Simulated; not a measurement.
# Ba2B2O6Mg, a composed functional: a self-consistent calculation at fixed positions

Program: an electronic-structure code (development build), plane waves with its own PAW datasets. The cell matches entry 1510685 of the Crystallography Open Database, at 1.020 times its volume per atom.

## Input

Lengths are in Å, energies in eV and positions fractional. Keys for the starting density, mixing and convergence are left out.

```yaml
crystal:
  lattice:
    - [2.689478, 4.658309, 0.0]
    - [-2.689478, 4.658309, 0.0]
    - [0.0, -3.10554, 5.543728]
  atoms:
    - { symbol: Ba, position: [0.22414, 0.22414, 0.67242] }
    - { symbol: Ba, position: [0.77586, 0.77586, 0.32758] }
    - { symbol: B, position: [0.4099, 0.4099, 0.2297] }
    - { symbol: B, position: [0.5901, 0.5901, 0.7703] }
    - { symbol: O, position: [0.2606, 0.7083, 0.2295] }
    - { symbol: O, position: [0.2606, 0.2606, 0.2295] }
    - { symbol: O, position: [0.7083, 0.2606, 0.2295] }
    - { symbol: O, position: [0.7394, 0.2917, 0.7705] }
    - { symbol: O, position: [0.2917, 0.7394, 0.7705] }
    - { symbol: O, position: [0.7394, 0.7394, 0.7705] }
    - { symbol: Mg, position: [0.0, 0.0, 0.0] }
kpoints:
  mp_grid: { grid: [4, 4, 3], shift: [0.5, 0.5, 0.5] }
magnetization:
  spin_polarized: false
scf:
  occupations: { method: fermi_dirac, width: 0.0908 }
  lower_state_search: "off"
hamiltonian:
  pseudopotentials: { kind: paw }
  xc:
    exchange: { pbe: { weight: 1.0, kappa: 0.781, mu: 0.1736 } }
    correlation: pbesol
basis:
  ecutwfc: 420
```

## Result

- Free energy: -17463.0550 eV per cell, -1587.5505 eV per atom (its zero depends on the PAW datasets)
- Energy extrapolated to zero smearing: -17463.0550 eV per cell
- Valence electrons: 72
- k-points at the start of the run: 16
- Spin: not polarised

Electrons near each atom are the smooth valence density's integral over a sphere (radii in Å: Ba 1.40, B 1.15, O 0.95, Mg 1.40). The spheres may overlap, only waves up to 11 Å⁻¹ are summed, and the values aren't ionic charges.

| Atom | Electrons |
|---|---|
| Ba 1 | 7.41 |
| Ba 2 | 7.41 |
| B 3 | 5.22 |
| B 4 | 5.22 |
| O 5 | 5.85 |
| O 6 | 5.85 |
| O 7 | 5.85 |
| O 8 | 5.85 |
| O 9 | 5.85 |
| O 10 | 5.85 |
| Mg 11 | 9.38 |

Long-wave Fourier components of the smooth valence density, as the integral over the cell of the density times exp(-iG·r), in electrons:

| h k l | d, Å | Re | Im |
|---|---|---|---|
| 0 0 1 | 5.544 | 7.05 | 0.00 |
| 1 0 0 | 4.486 | 2.71 | 0.00 |
| 1 1 -1 | 4.486 | 2.71 | 0.00 |
| 0 1 0 | 4.486 | 2.71 | 0.00 |
| 0 1 -1 | 4.064 | 9.48 | 0.00 |
| 1 1 0 | 4.064 | 9.48 | 0.00 |
| 1 0 -1 | 4.064 | 9.48 | 0.00 |
| 1 0 1 | 3.102 | 1.50 | 0.00 |
| 1 1 -2 | 3.102 | 1.50 | 0.00 |
| 0 1 1 | 3.102 | 1.50 | 0.00 |
| 0 0 2 | 2.772 | -23.6 | 0.00 |
| 0 1 -2 | 2.707 | 18.2 | 0.00 |
| 1 0 -2 | 2.707 | 18.2 | 0.00 |
| 1 1 1 | 2.707 | 18.2 | 0.00 |

This state isn't known to be the ground state.
